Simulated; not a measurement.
# In4Nd, PBE +U with spin-orbit coupling: a self-consistent calculation at fixed positions

Program: an electronic-structure code (development build), plane waves with its own PAW datasets. The cell is a known structure type with other elements put in, at an estimated volume. It was generated, and needn't be a real material.

## Input

Lengths are in Å, energies in eV and positions fractional. Keys for the starting density, mixing and convergence are left out.

```yaml
crystal:
  lattice:
    - [0.0, 4.919751, 0.0]
    - [4.919751, 0.0, 0.0]
    - [2.459876, 2.459876, -5.957864]
  atoms:
    - { symbol: In, position: [0.38, 0.38, 0.24] }
    - { symbol: In, position: [0.62, 0.62, 0.76] }
    - { symbol: Nd, position: [0.0, 0.0, 0.0] }
    - { symbol: In, position: [0.75, 0.25, 0.5] }
    - { symbol: In, position: [0.25, 0.75, 0.5] }
kpoints:
  mp_grid: { grid: [4, 4, 3], shift: [0.5, 0.5, 0.5] }
magnetization:
  noncollinear: true
  spin_orbit: true
scf:
  occupations: { method: fermi_dirac }
hamiltonian:
  pseudopotentials: { kind: paw_fr }
  xc: pbe
  hubbard:
    projectors: all-electron-ortho-atomic
    sites: [{ species: Nd, l: f, u: 6.93, j: 0.39 }]
basis:
  ecutwfc: 420
```

## Result

- Free energy: -29735.7088 eV per cell, -5947.1418 eV per atom (its zero depends on the PAW datasets)
- Energy extrapolated to zero smearing: -29735.6872 eV per cell
- Valence electrons: 66
- k-points at the start of the run: 16
- Spin: spinor wavefunctions, with every site's spin moment under 0.01 μB

Electrons near each atom are the smooth valence density's integral over a sphere (radii in Å: In 1.40, Nd 1.40). The spheres may overlap, only waves up to 11 Å⁻¹ are summed, and the values aren't ionic charges.

| Atom | Electrons |
|---|---|
| In 1 | 11.55 |
| In 2 | 11.55 |
| Nd 3 | 11.57 |
| In 4 | 11.50 |
| In 5 | 11.50 |

Eigenvalues of the Hubbard occupation matrices (spin and orbital together):

- Nd 3 4f: 0.00 0.00 0.00 0.00 0.00 0.00 0.00 0.00 0.00 0.00 0.98 0.98 0.98 0.98

Long-wave Fourier components of the smooth valence density, as its integral over the cell times exp(-iG·r), in electrons:

| h k l | d, Å | Re | Im |
|---|---|---|---|
| 0 0 1 | 5.958 | -9.59 | 0.00 |
| 0 1 0 | 4.547 | -4.92 | 0.00 |
| 0 1 1 | 4.547 | -4.93 | 0.00 |
| 1 0 0 | 4.547 | -4.92 | 0.00 |
| 1 0 1 | 4.547 | -4.93 | 0.00 |
| 1 1 1 | 3.479 | 7.76 | 0.00 |
| 1 -1 0 | 3.479 | 7.75 | 0.00 |
| 0 1 2 | 3.090 | 16.9 | 0.00 |
| 0 1 -1 | 3.090 | 16.9 | 0.00 |
| 1 0 2 | 3.090 | 16.9 | 0.00 |
| 1 0 -1 | 3.090 | 16.9 | 0.00 |
| 1 1 0 | 3.004 | 22.8 | 0.00 |
| 1 1 2 | 3.004 | 22.8 | 0.00 |
| 1 -1 1 | 3.004 | 22.8 | 0.00 |

A later search on this cell and these settings reached a state 524 meV per atom lower, so the state above isn't the ground state. An open f shell has many self-consistent states, and a run often ends in a higher one.
